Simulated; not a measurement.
# Ba3Bi3Na3, PBE with spin-orbit coupling: a self-consistent calculation at fixed positions

Program: an electronic-structure code (development build), plane waves with its own PAW datasets. The cell is strained, with displaced atoms. It was generated, and needn't be a real material.

## Input

Lengths are in Å, energies in eV and positions fractional. Keys for the starting density, mixing and convergence are left out.

```yaml
crystal:
  lattice:
    - [4.403737, 7.413988, -0.178783]
    - [-4.43306, 7.430918, -0.088546]
    - [-0.053474, -0.091463, 5.134952]
  atoms:
    - { symbol: Ba, position: [0.456046, 0.588851, 0.012656] }
    - { symbol: Ba, position: [0.591795, 0.969241, 0.018757] }
    - { symbol: Ba, position: [0.959395, 0.443942, 0.008478] }
    - { symbol: Bi, position: [0.023041, 0.974407, 0.986383] }
    - { symbol: Na, position: [0.257929, 0.005952, 0.540403] }
    - { symbol: Na, position: [0.016002, 0.748422, 0.512731] }
    - { symbol: Na, position: [0.756217, 0.261403, 0.474796] }
    - { symbol: Bi, position: [0.670447, 0.628753, 0.441596] }
    - { symbol: Bi, position: [0.374067, 0.252207, 0.420862] }
kpoints:
  mp_grid: { grid: [3, 3, 4], shift: [0.5, 0.5, 0.5] }
magnetization:
  noncollinear: true
  spin_orbit: true
scf:
  occupations: { method: fermi_dirac }
hamiltonian:
  pseudopotentials: { kind: paw_fr }
  xc: pbe
basis:
  ecutwfc: 420
```

## Result

- Free energy: -59642.2560 eV per cell, -6626.9173 eV per atom (its zero depends on the PAW datasets)
- Energy extrapolated to zero smearing: -59642.2482 eV per cell
- Valence electrons: 102
- k-points at the start of the run: 18
- Spin: spinor wavefunctions, with every site's spin moment under 0.01 μB

Electrons near each atom are the smooth valence density's integral over a sphere (radii in Å: Ba 1.40, Bi 1.40, Na 1.40). The spheres may overlap, only waves up to 11 Å⁻¹ are summed, and the values aren't ionic charges.

| Atom | Electrons |
|---|---|
| Ba 1 | 7.42 |
| Ba 2 | 7.40 |
| Ba 3 | 7.37 |
| Bi 4 | 12.94 |
| Na 5 | 8.32 |
| Na 6 | 8.25 |
| Na 7 | 8.30 |
| Bi 8 | 13.15 |
| Bi 9 | 13.01 |

Long-wave Fourier components of the smooth valence density, as the integral over the cell of the density times exp(-iG·r), in electrons:

| h k l | d, Å | Re | Im |
|---|---|---|---|
| 0 1 0 | 7.606 | 5.01 | 1.14 |
| 1 0 0 | 7.577 | -1.16 | 3.67 |
| 1 1 0 | 7.419 | 1.89 | -7.71 |
| 0 0 1 | 5.132 | -13.5 | -9.30 |
| 1 -1 0 | 4.418 | 14.9 | -20.4 |
| 1 2 0 | 4.324 | 12.7 | 9.92 |
| 1 0 -1 | 4.322 | 7.01 | -7.81 |
| 2 1 0 | 4.308 | 21.5 | 7.62 |
| 1 1 -1 | 4.293 | 7.81 | -3.90 |
| 0 1 -1 | 4.255 | 10.6 | 0.53 |
| 0 1 1 | 4.253 | 2.66 | 11.8 |
| 1 0 1 | 4.179 | 13.3 | 7.27 |
| 1 1 1 | 4.151 | 9.53 | 5.76 |
| 0 2 0 | 3.803 | 2.23 | -5.64 |

This state isn't known to be the ground state.
